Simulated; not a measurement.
# PdI2Cs2Br4, PBE: a self-consistent calculation at fixed positions

Program: an electronic-structure code (development build), plane waves with its own PAW datasets. The cell is strained, with displaced atoms. It was generated, and needn't be a real material.

## Input

Lengths are in Å, energies in eV and positions fractional. Keys for the starting density, mixing and convergence are left out.

```yaml
crystal:
  lattice:
    - [-4.245761, 4.208152, 4.538447]
    - [4.226682, -4.254483, 4.563913]
    - [4.122252, 4.130974, -4.58174]
  atoms:
    - { symbol: Pd, position: [0.995313, 0.957191, 0.966752] }
    - { symbol: I, position: [0.348446, 0.352503, 0.952517] }
    - { symbol: I, position: [0.678383, 0.616871, 0.026153] }
    - { symbol: Cs, position: [0.807693, 0.235481, 0.575394] }
    - { symbol: Cs, position: [0.186483, 0.71859, 0.452814] }
    - { symbol: Br, position: [0.239276, 0.206043, 0.437889] }
    - { symbol: Br, position: [0.198022, 0.813989, 0.041824] }
    - { symbol: Br, position: [0.807292, 0.800786, 0.584314] }
    - { symbol: Br, position: [0.812039, 0.24371, 0.002289] }
kpoints:
  mp_grid: { grid: [3, 3, 3], shift: [0.5, 0.5, 0.0] }
magnetization:
  spin_polarized: false
scf:
  occupations: { method: fermi_dirac }
  lower_state_search: "off"
hamiltonian:
  pseudopotentials: { kind: paw }
  xc: pbe
basis:
  ecutwfc: 420
```

## Result

- Free energy: -44477.8426 eV per cell, -4941.9825 eV per atom (its zero depends on the PAW datasets)
- Energy extrapolated to zero smearing: -44477.8397 eV per cell
- Valence electrons: 98
- k-points at the start of the run: 14
- Spin: not polarised

Electrons near each atom are the smooth valence density's integral over a sphere (radii in Å: Pd 1.40, I 1.40, Cs 1.40, Br 1.40). The spheres may overlap, only waves up to 11 Å⁻¹ are summed, and the values aren't ionic charges.

| Atom | Electrons |
|---|---|
| Pd 1 | 17.60 |
| I 2 | 15.22 |
| I 3 | 15.21 |
| Cs 4 | 6.71 |
| Cs 5 | 6.71 |
| Br 6 | 6.04 |
| Br 7 | 6.44 |
| Br 8 | 6.28 |
| Br 9 | 6.10 |

Long-wave Fourier components of the smooth valence density, as its integral over the cell times exp(-iG·r), in electrons:

| h k l | d, Å | Re | Im |
|---|---|---|---|
| 0 1 -1 | 6.179 | -9.53 | -0.73 |
| 1 0 -1 | 6.165 | 3.74 | 0.66 |
| 0 1 0 | 6.138 | 0.80 | 1.60 |
| 1 0 0 | 6.116 | 12.4 | 1.35 |
| 1 -1 0 | 5.987 | 33.1 | -10.1 |
| 0 0 1 | 5.813 | 32.7 | 5.38 |
| 1 1 -1 | 4.551 | 21.2 | -2.88 |
| 1 -1 -1 | 4.173 | 32.6 | -14.1 |
| 1 -1 1 | 4.168 | 27.7 | -3.06 |
| 0 2 -1 | 3.631 | 23.5 | 9.43 |
| 2 0 -1 | 3.616 | 16.7 | -1.59 |
| 1 1 -2 | 3.601 | 24.1 | 1.15 |
| 1 1 0 | 3.566 | 13.6 | 4.50 |
| 1 -2 1 | 3.495 | -7.52 | -2.15 |

This state isn't known to be the ground state.
